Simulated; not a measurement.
# N13Al5, PBEsol: a self-consistent calculation at fixed positions

Program: an electronic-structure code (development build), plane waves with its own PAW datasets. The system is an isolated atom, molecule or cluster in a periodic box.

## Input

Lengths are in Å, energies in eV and positions fractional. Keys for the starting density, mixing and convergence are left out.

```yaml
crystal:
  lattice:
    - [13.665243, 0.0, 0.0]
    - [0.0, 13.665243, 0.0]
    - [0.0, 0.0, 13.665243]
  atoms:
    - { symbol: "N", position: [0.391239656, 0.311621355, 0.5] }
    - { symbol: "N", position: [0.391239656, 0.43719456, 0.325976463] }
    - { symbol: Al, position: [0.391239656, 0.43719456, 0.541765649] }
    - { symbol: "N", position: [0.282479313, 0.5, 0.5] }
    - { symbol: "N", position: [0.391239656, 0.43719456, 0.674023537] }
    - { symbol: "N", position: [0.608760344, 0.311621355, 0.5] }
    - { symbol: "N", position: [0.608760344, 0.43719456, 0.325976463] }
    - { symbol: Al, position: [0.5, 0.5, 0.367742112] }
    - { symbol: Al, position: [0.608760344, 0.43719456, 0.541765649] }
    - { symbol: "N", position: [0.5, 0.5, 0.5] }
    - { symbol: "N", position: [0.608760344, 0.43719456, 0.674023537] }
    - { symbol: Al, position: [0.5, 0.5, 0.715789186] }
    - { symbol: "N", position: [0.5, 0.625573205, 0.325976463] }
    - { symbol: Al, position: [0.5, 0.625573205, 0.541765649] }
    - { symbol: "N", position: [0.391239656, 0.688378645, 0.5] }
    - { symbol: "N", position: [0.5, 0.625573205, 0.674023537] }
    - { symbol: "N", position: [0.717520687, 0.5, 0.5] }
    - { symbol: "N", position: [0.608760344, 0.688378645, 0.5] }
kpoints:
  mp_grid: { grid: [1, 1, 1], shift: [0.0, 0.0, 0.0] }
magnetization:
  spin_polarized: false
scf:
  occupations: { method: fermi_dirac, width: 0.0446 }
  lower_state_search: "off"
hamiltonian:
  pseudopotentials: { kind: paw }
  xc: pbesol
basis:
  ecutwfc: 420
```

## Result

- Free energy: -7495.3172 eV per cell, -416.4065 eV per atom (its zero depends on the PAW datasets)
- Energy extrapolated to zero smearing: -7495.2380 eV per cell
- Valence electrons: 80
- k-points at the start of the run: 1
- Spin: not polarised

Electrons near each atom are the smooth valence density's integral over a sphere (radii in Å: N 1.02, Al 1.40). The spheres may overlap, only waves up to 11 Å⁻¹ are summed, and the values aren't ionic charges.

| Atom | Electrons |
|---|---|
| N 1 | 4.28 |
| N 2 | 4.29 |
| Al 3 | 4.10 |
| N 4 | 4.28 |
| N 5 | 4.66 |
| N 6 | 4.28 |
| N 7 | 4.29 |
| Al 8 | 4.09 |
| Al 9 | 4.10 |
| N 10 | 5.25 |
| N 11 | 4.66 |
| Al 12 | 3.33 |
| N 13 | 4.29 |
| Al 14 | 4.10 |
| N 15 | 4.28 |
| N 16 | 4.66 |
| N 17 | 4.28 |
| N 18 | 4.28 |

Long-wave Fourier components of the smooth valence density, as its integral over the cell times exp(-iG·r), in electrons:

| h k l | d, Å | Re | Im |
|---|---|---|---|
| 0 0 1 | 13.665 | -58.4 | 2.56 |
| 0 1 0 | 13.665 | -59.4 | -0.72 |
| 1 0 0 | 13.665 | -59.4 | 0.00 |
| 0 1 1 | 9.663 | 41.4 | -1.80 |
| 0 1 -1 | 9.663 | 41.4 | 2.53 |
| 1 0 1 | 9.663 | 41.4 | -2.17 |
| 1 0 -1 | 9.663 | 41.4 | 2.17 |
| 1 1 0 | 9.663 | 43.0 | -1.34 |
| 1 -1 0 | 9.663 | 43.0 | 1.34 |
| 1 1 1 | 7.890 | -28.2 | 2.49 |
| 1 1 -1 | 7.890 | -28.3 | -1.13 |
| 1 -1 1 | 7.890 | -28.3 | 1.13 |
| 1 -1 -1 | 7.890 | -28.2 | -2.49 |
| 0 0 2 | 6.833 | 19.6 | -2.05 |

This state isn't known to be the ground state.
